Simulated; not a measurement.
# Cd4Se4, LDA with spin-orbit coupling: a self-consistent calculation at fixed positions

Program: an electronic-structure code (development build), plane waves with its own PAW datasets. The cell is strained, with displaced atoms. It was generated, and needn't be a real material.

## Input

Lengths are in Å, energies in eV and positions fractional. Keys for the starting density, mixing and convergence are left out.

```yaml
crystal:
  lattice:
    - [6.445856, 3.656845, 0.092259]
    - [-2.181619, 3.714003, -0.000116]
    - [0.075314, 0.043265, 7.041303]
  atoms:
    - { symbol: Cd, position: [0.166896, 0.510247, 0.987511] }
    - { symbol: Cd, position: [0.675701, 0.989401, 0.001426] }
    - { symbol: Cd, position: [0.325377, 0.001249, 0.501461] }
    - { symbol: Cd, position: [0.824132, 0.504692, 0.509463] }
    - { symbol: Se, position: [0.166941, 0.489139, 0.371913] }
    - { symbol: Se, position: [0.662165, 0.022419, 0.373359] }
    - { symbol: Se, position: [0.346542, 0.971918, 0.879734] }
    - { symbol: Se, position: [0.823047, 0.484862, 0.881682] }
kpoints:
  mp_grid: { grid: [3, 4, 3], shift: [0.0, 0.0, 0.5] }
magnetization:
  noncollinear: true
  spin_orbit: true
scf:
  occupations: { method: fermi_dirac, width: 0.0544 }
hamiltonian:
  pseudopotentials: { kind: paw_fr }
  xc: lda
basis:
  ecutwfc: 420
```

## Result

- Free energy: -54019.6960 eV per cell, -6752.4620 eV per atom (its zero depends on the PAW datasets)
- Energy extrapolated to zero smearing: -54019.6960 eV per cell
- Valence electrons: 144
- k-points at the start of the run: 19
- Spin: spinor wavefunctions, with every site's spin moment under 0.01 μB

Electrons near each atom are the smooth valence density's integral over a sphere (radii in Å: Cd 1.40, Se 1.40). The spheres may overlap, only waves up to 11 Å⁻¹ are summed, and the values aren't ionic charges.

| Atom | Electrons |
|---|---|
| Cd 1 | 18.76 |
| Cd 2 | 18.86 |
| Cd 3 | 18.78 |
| Cd 4 | 18.76 |
| Se 5 | 15.03 |
| Se 6 | 15.06 |
| Se 7 | 15.08 |
| Se 8 | 15.11 |

Long-wave Fourier components of the smooth valence density, as its integral over the cell times exp(-iG·r), in electrons:

| h k l | d, Å | Re | Im |
|---|---|---|---|
| 1 0 0 | 7.408 | -1.52 | 1.42 |
| 0 0 1 | 7.040 | 0.99 | 1.43 |
| 1 0 1 | 5.168 | -0.29 | 1.44 |
| 1 0 -1 | 5.041 | 0.29 | 1.31 |
| 0 1 0 | 4.307 | -0.24 | 0.79 |
| 1 -1 0 | 3.748 | -56.1 | 0.65 |
| 2 0 0 | 3.704 | -58.0 | -1.13 |
| 1 1 0 | 3.699 | -49.8 | -1.32 |
| 0 1 1 | 3.674 | -2.82 | 2.21 |
| 0 1 -1 | 3.674 | 2.42 | 6.04 |
| 0 0 2 | 3.520 | 59.7 | 47.9 |
| 1 -1 1 | 3.325 | 23.5 | 22.3 |
| 2 0 1 | 3.312 | -27.4 | -18.7 |
| 1 1 1 | 3.292 | 29.9 | 21.4 |

This state isn't known to be the ground state.
